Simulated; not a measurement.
# Mn2O6Bi2, PBEsol +U: a self-consistent calculation at fixed positions

Program: an electronic-structure code (development build), plane waves with its own PAW datasets. The cell is a known structure type with other elements put in, at an estimated volume. It was generated, and needn't be a real material.

## Input

Lengths are in Å, energies in eV and positions fractional. Keys for the starting density, mixing and convergence are left out.

```yaml
crystal:
  lattice:
    - [4.014091, 3.986161, 0.0]
    - [3.958433, -3.986161, 0.0]
    - [0.027829, 0.027638, 3.98607]
  atoms:
    - { symbol: Mn, position: [0.0, 0.5, 0.5] }
    - { symbol: Mn, position: [0.5, 0.0, 0.5] }
    - { symbol: O, position: [0.25, 0.75, 0.5] }
    - { symbol: O, position: [0.75, 0.25, 0.5] }
    - { symbol: O, position: [0.25, 0.25, 0.5] }
    - { symbol: O, position: [0.75, 0.75, 0.5] }
    - { symbol: O, position: [0.0, 0.5, 0.0] }
    - { symbol: O, position: [0.5, 0.0, 0.0] }
    - { symbol: Bi, position: [0.0, 0.0, 0.0] }
    - { symbol: Bi, position: [0.5, 0.5, 0.0] }
kpoints:
  mp_grid: { grid: [3, 3, 5], shift: [0.5, 0.5, 0.0] }
magnetization:
  spin_polarized: true
  magnetic_field: -5.19
scf:
  occupations: { method: fermi_dirac }
hamiltonian:
  pseudopotentials: { kind: paw }
  xc: pbesol
  hubbard:
    projectors: all-electron-ortho-atomic
    sites:
      - { species: Mn, l: d, u_eff: 2.54 }
      - { species: O, l: p, u_eff: 1.77 }
basis:
  ecutwfc: 420
```

## Result

- Free energy: -35577.1513 eV per cell, -3557.7151 eV per atom (its zero depends on the PAW datasets)
- Energy extrapolated to zero smearing: -35577.1272 eV per cell
- Valence electrons: 96
- k-points at the start of the run: 16
- Spin: collinear
- Total spin moment of the cell: about -7.9 μB

Electrons near each atom are the smooth valence density's integral over a sphere (radii in Å: Mn 1.40, O 0.95, Bi 1.40). The spheres may overlap, only waves up to 11 Å⁻¹ are summed, and the values aren't ionic charges. The spin moments are the program's own, from other spheres that don't overlap.

| Atom | Electrons | Spin moment, μB |
|---|---|---|
| Mn 1 | 15.02 | -3.43 |
| Mn 2 | 15.02 | -3.43 |
| O 3 | 5.62 | 0.02 |
| O 4 | 5.62 | 0.02 |
| O 5 | 5.62 | 0.02 |
| O 6 | 5.62 | 0.02 |
| O 7 | 5.62 | 0.02 |
| O 8 | 5.62 | 0.02 |
| Bi 9 | 12.29 | -0.02 |
| Bi 10 | 12.29 | -0.02 |

Long-wave Fourier components of the smooth valence density, as the integral over the cell of the density times exp(-iG·r), in electrons:

| h k l | d, Å | Re | Im |
|---|---|---|---|
| 0 0 1 | 3.986 | -14.1 | 0.00 |
| 1 1 0 | 3.986 | -14.1 | 0.00 |
| 1 -1 0 | 3.986 | -14.1 | 0.00 |
| 1 1 1 | 2.828 | 25.6 | 0.00 |
| 1 -1 1 | 2.828 | 25.6 | 0.00 |
| 2 0 0 | 2.828 | 25.6 | 0.00 |
| 1 1 -1 | 2.809 | 25.5 | 0.00 |
| 1 -1 -1 | 2.809 | 25.5 | 0.00 |
| 0 2 0 | 2.809 | 25.5 | 0.00 |
| 2 0 1 | 2.317 | 15.9 | 0.00 |
| 0 2 1 | 2.296 | 15.6 | 0.00 |
| 0 2 -1 | 2.296 | 15.6 | 0.00 |
| 2 0 -1 | 2.296 | 15.6 | 0.00 |
| 0 0 2 | 1.993 | 41.6 | 0.00 |

This state isn't known to be the ground state.
